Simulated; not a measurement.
# CaF6Ru, PBE with spin-orbit coupling: a self-consistent calculation at fixed positions

Program: an electronic-structure code (development build), plane waves with its own PAW datasets. The cell is a known structure type with other elements put in, then strained and with its atoms displaced. It was generated, and needn't be a real material.

## Input

Lengths are in Å, energies in eV and positions fractional. Keys for the starting density, mixing and convergence are left out.

```yaml
crystal:
  lattice:
    - [2.650059, 4.555051, -0.103413]
    - [-2.622786, 4.539304, -0.16313]
    - [-2.575918, 1.363647, 4.727687]
  atoms:
    - { symbol: Ca, position: [0.542908, 0.978896, 0.526481] }
    - { symbol: F, position: [0.257853, 0.855942, 0.807158] }
    - { symbol: F, position: [0.918218, 0.415222, 0.783063] }
    - { symbol: F, position: [0.638954, 0.091747, 0.788106] }
    - { symbol: F, position: [0.767618, 0.192556, 0.194039] }
    - { symbol: F, position: [0.081002, 0.553894, 0.19012] }
    - { symbol: F, position: [0.331091, 0.942777, 0.143498] }
    - { symbol: Ru, position: [0.981231, 0.03706, 0.961898], spin: 2, spin_axis: [0.11162, 0.24351, 0.96345] }
kpoints:
  mp_grid: { grid: [4, 5, 4], shift: [0.0, 0.0, 0.0] }
magnetization:
  noncollinear: true
  spin_orbit: true
scf:
  occupations: { method: fermi_dirac }
hamiltonian:
  pseudopotentials: { kind: paw_fr }
  xc: pbe
basis:
  ecutwfc: 420
```

## Result

- Free energy: -12547.8522 eV per cell, -1568.4815 eV per atom (its zero depends on the PAW datasets)
- Energy extrapolated to zero smearing: -12547.7823 eV per cell
- Valence electrons: 68
- k-points at the start of the run: 80
- Spin: spinor wavefunctions
- Total spin moment of the cell: about (1.3, 1.5, 0.1) μB

Electrons near each atom are the smooth valence density's integral over a sphere (radii in Å: Ca 1.40, F 0.96, Ru 1.40). The spheres may overlap, only waves up to 11 Å⁻¹ are summed, and the values aren't ionic charges. The spin moments are the program's own, under a smooth weight round each atom that overlaps its neighbours', so an atom can show some of a neighbour's spin and they needn't add up to the total.

| Atom | Electrons | Spin moment (x, y, z), μB |
|---|---|---|
| Ca 1 | 8.70 | 0.01, 0.01, 0.00 |
| F 2 | 6.82 | 0.14, 0.16, 0.02 |
| F 3 | 6.96 | 0.23, 0.25, 0.02 |
| F 4 | 6.85 | 0.12, 0.13, 0.01 |
| F 5 | 6.73 | 0.10, 0.11, 0.01 |
| F 6 | 6.69 | 0.07, 0.08, 0.01 |
| F 7 | 6.81 | 0.13, 0.14, 0.01 |
| Ru 8 | 17.28 | 0.87, 0.97, 0.08 |

Long-wave Fourier components of the smooth valence density, as its integral over the cell times exp(-iG·r), in electrons:

| h k l | d, Å | Re | Im |
|---|---|---|---|
| 0 0 1 | 4.795 | 18.5 | 5.49 |
| 1 1 0 | 4.406 | 6.71 | -3.60 |
| 1 0 0 | 4.346 | 9.26 | 2.58 |
| 0 1 1 | 4.274 | 8.45 | 3.08 |
| 0 1 0 | 3.932 | 23.5 | -4.90 |
| 1 0 -1 | 3.876 | 21.2 | -2.54 |
| 1 1 1 | 3.741 | 21.8 | -3.56 |
| 1 1 -1 | 2.904 | 11.3 | -4.89 |
| 1 0 1 | 2.813 | 10.8 | -3.42 |
| 0 1 2 | 2.754 | 11.8 | 4.71 |
| 1 -1 -1 | 2.636 | 2.25 | -0.21 |
| 2 1 0 | 2.633 | 0.27 | -1.34 |
| 1 2 1 | 2.617 | -4.50 | -4.08 |
| 0 1 -1 | 2.487 | 5.24 | -6.49 |

This state isn't known to be the ground state.
